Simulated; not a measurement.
# Ru4Nd2, r2SCAN: a self-consistent calculation at fixed positions

Program: an electronic-structure code (development build), plane waves with its own PAW datasets. The cell matches entry 1539330 of the Crystallography Open Database, at 1.020 times its volume per atom.

## Input

Lengths are in Å, energies in eV and positions fractional. Keys for the starting density, mixing and convergence are left out.

```yaml
crystal:
  lattice:
    - [0.0, 3.84328404, 3.84328404]
    - [3.84328404, 0.0, 3.84328404]
    - [3.84328404, 3.84328404, 0.0]
  atoms:
    - { symbol: Ru, position: [0.625, 0.625, 0.625] }
    - { symbol: Ru, position: [0.125, 0.625, 0.625] }
    - { symbol: Ru, position: [0.625, 0.625, 0.125] }
    - { symbol: Ru, position: [0.625, 0.125, 0.625] }
    - { symbol: Nd, position: [0.0, 0.0, 0.0] }
    - { symbol: Nd, position: [0.25, 0.25, 0.25] }
kpoints:
  mp_grid: { grid: [4, 4, 4], shift: [0.0, 0.0, 0.0] }
magnetization:
  spin_polarized: true
scf:
  occupations: { method: fermi_dirac, width: 0.0248 }
hamiltonian:
  pseudopotentials: { kind: paw }
  xc: r2scan
basis:
  ecutwfc: 500
```

## Result

- Free energy: -38254.3046 eV per cell, -6375.7174 eV per atom (its zero depends on the PAW datasets)
- Energy extrapolated to zero smearing: -38254.2962 eV per cell
- Valence electrons: 92
- k-points at the start of the run: 36 (the crystal's symmetry wasn't imposed)
- Spin: collinear
- Total spin moment of the cell: about -4.2 μB

Electrons near each atom are the smooth valence density's integral over a sphere (radii in Å: Ru 1.40, Nd 1.40). The spheres may overlap, only waves up to 11 Å⁻¹ are summed, and the values aren't ionic charges. The spin moments are the program's own, from other spheres that don't overlap.

| Atom | Electrons | Spin moment, μB |
|---|---|---|
| Ru 1 | 15.17 | 0.75 |
| Ru 2 | 15.17 | 0.75 |
| Ru 3 | 15.17 | 0.75 |
| Ru 4 | 15.17 | 0.73 |
| Nd 5 | 11.63 | -3.26 |
| Nd 6 | 11.63 | -3.26 |

Long-wave Fourier components of the smooth valence density, as its integral over the cell times exp(-iG·r), in electrons:

| h k l | d, Å | Re | Im |
|---|---|---|---|
| 0 1 0 | 4.438 | -8.23 | 8.23 |
| 1 0 0 | 4.438 | -8.24 | 8.24 |
| 0 0 1 | 4.438 | -8.24 | 8.24 |
| 1 1 1 | 4.438 | -8.24 | -8.24 |
| 1 -1 0 | 2.718 | 11.3 | 0.00 |
| 0 1 -1 | 2.718 | 11.3 | 0.00 |
| 1 0 -1 | 2.718 | 11.2 | 0.00 |
| 1 2 1 | 2.718 | 11.3 | 0.00 |
| 2 1 1 | 2.718 | 11.2 | 0.00 |
| 1 1 2 | 2.718 | 11.2 | 0.00 |
| 0 2 1 | 2.318 | 14.6 | 14.6 |
| 2 0 1 | 2.318 | 14.6 | 14.6 |
| 1 1 -1 | 2.318 | 14.6 | -14.6 |
| 1 2 0 | 2.318 | 14.6 | 14.6 |

This state isn't known to be the ground state. An open f shell has many self-consistent states, and a run often ends in a higher one.
